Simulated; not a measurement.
# S2Mo, r2SCAN: a self-consistent calculation at fixed positions

Program: an electronic-structure code (development build), plane waves with its own PAW datasets. The cell is a known structure type with other elements put in, at an estimated volume. It was generated, and needn't be a real material.

## Input

Lengths are in Å, energies in eV and positions fractional. Keys for the starting density, mixing and convergence are left out.

```yaml
crystal:
  lattice:
    - [3.12589541, 0.0, 0.0]
    - [-1.56294721, 2.70710853, 0.0]
    - [-1.56294721, 0.90236951, 6.1378454]
  atoms:
    - { symbol: S, position: [0.7497, 0.2503, 0.249] }
    - { symbol: Mo, position: [0.3333, 0.6667, 0.0] }
    - { symbol: S, position: [0.5833, 0.4167, 0.75] }
kpoints:
  mp_grid: { grid: [7, 7, 3], shift: [0.5, 0.5, 0.0] }
magnetization:
  spin_polarized: false
scf:
  occupations: { method: fermi_dirac }
  lower_state_search: "off"
hamiltonian:
  pseudopotentials: { kind: paw }
  xc: r2scan
basis:
  ecutwfc: 500
```

## Result

- Free energy: -6782.0759 eV per cell, -2260.6920 eV per atom (its zero depends on the PAW datasets)
- Energy extrapolated to zero smearing: -6782.0758 eV per cell
- Valence electrons: 26
- k-points at the start of the run: 44
- Spin: not polarised

Electrons near each atom are the smooth valence density's integral over a sphere (radii in Å: S 1.32, Mo 1.40). The spheres may overlap, only waves up to 11 Å⁻¹ are summed, and the values aren't ionic charges.

| Atom | Electrons |
|---|---|
| S 1 | 5.58 |
| Mo 2 | 13.09 |
| S 3 | 5.57 |

Long-wave Fourier components of the smooth valence density, as its integral over the cell times exp(-iG·r), in electrons:

| h k l | d, Å | Re | Im |
|---|---|---|---|
| 0 0 1 | 6.138 | 11.9 | 0.00 |
| 0 0 2 | 3.069 | 2.51 | -0.03 |
| 0 1 0 | 2.678 | -5.24 | 2.69 |
| 1 0 0 | 2.678 | -5.24 | -2.69 |
| 1 -1 -1 | 2.678 | -5.24 | 2.69 |
| 0 1 1 | 2.597 | -4.24 | 3.91 |
| 1 0 -1 | 2.597 | -4.24 | -3.91 |
| 1 -1 0 | 2.597 | -4.25 | 3.91 |
| 0 1 -1 | 2.333 | -2.05 | 6.07 |
| 1 0 1 | 2.333 | -2.05 | -6.07 |
| 1 -1 -2 | 2.333 | -2.05 | 6.07 |
| 0 1 2 | 2.181 | -1.49 | 6.07 |
| 1 0 -2 | 2.181 | -1.49 | -6.07 |
| 1 -1 1 | 2.181 | -1.49 | 6.06 |

This state isn't known to be the ground state.
